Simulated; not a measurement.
# FeCo, PBE: a self-consistent calculation at fixed positions

Program: an electronic-structure code (development build), plane waves with its own PAW datasets. The cell is a known structure type with other elements put in, at an estimated volume, with no exact symmetry. It was generated, and needn't be a real material.

## Input

Lengths are in Å, energies in eV and positions fractional. Keys for the starting density, mixing and convergence are left out.

```yaml
crystal:
  lattice:
    - [2.54793141, 0.02092497, -0.14438717]
    - [-1.27823706, 2.20975377, 0.01169635]
    - [0.02032286, 0.07693354, 4.11066276]
  atoms:
    - { symbol: Fe, position: [0.35178463, 0.683799088, 0.247852582], spin: 3.83, spin_axis: [0.81865, 0.44765, -0.35974] }
    - { symbol: Co, position: [0.673581549, 0.324697278, 0.742126669], spin: 2.87, spin_axis: [0.22271, 0.93404, 0.27922] }
kpoints:
  mp_grid: { grid: [8, 8, 5], shift: [0.0, 0.0, 0.0] }
magnetization:
  noncollinear: true
  spin_orbit: false
scf:
  occupations: { method: fermi_dirac, width: 0.053 }
hamiltonian:
  pseudopotentials: { kind: paw }
  xc: pbe
basis:
  ecutwfc: 420
```

## Result

The moments were held by a constraint that the input above leaves out: spin_locking {"lock_directions": true}.

- Free energy: -9606.3265 eV per cell, -4803.1632 eV per atom (its zero depends on the PAW datasets)
- Energy extrapolated to zero smearing: -9606.3091 eV per cell
- Valence electrons: 33
- k-points at the start of the run: 162
- Spin: spinor wavefunctions
- Total spin moment of the cell: about (2.3, 2.5, -0.4) μB

Electrons near each atom are the smooth valence density's integral over a sphere (radii in Å: Fe 1.40, Co 1.39). The spheres may overlap, only waves up to 11 Å⁻¹ are summed, and the values aren't ionic charges. The spin moments are the program's own, under a smooth weight round each atom that overlaps its neighbours', so an atom can show some of a neighbour's spin and they needn't add up to the total.

| Atom | Electrons | Spin moment (x, y, z), μB |
|---|---|---|
| Fe 1 | 15.91 | 1.93, 1.06, -0.84 |
| Co 2 | 16.89 | 0.37, 1.47, 0.42 |

Long-wave Fourier components of the smooth valence density, as its integral over the cell times exp(-iG·r), in electrons:

| h k l | d, Å | Re | Im |
|---|---|---|---|
| 0 0 1 | 4.106 | -0.53 | 1.09 |
| 0 1 0 | 2.221 | -8.40 | -0.84 |
| 1 0 0 | 2.218 | -10.3 | 1.82 |
| 1 -1 0 | 2.204 | -10.5 | -0.44 |
| 0 0 2 | 2.053 | -18.3 | -1.19 |
| 1 0 -1 | 1.992 | 15.2 | -1.10 |
| 1 -1 -1 | 1.975 | -14.6 | 1.88 |
| 0 1 -1 | 1.960 | -15.6 | 1.42 |
| 0 1 1 | 1.947 | 15.9 | -0.40 |
| 1 0 1 | 1.913 | -14.3 | 0.06 |
| 1 -1 1 | 1.910 | 14.6 | -0.92 |
| 1 0 -2 | 1.545 | 6.56 | -1.93 |
| 1 -1 -2 | 1.533 | 7.67 | 0.04 |
| 0 1 -2 | 1.514 | 6.15 | 0.45 |
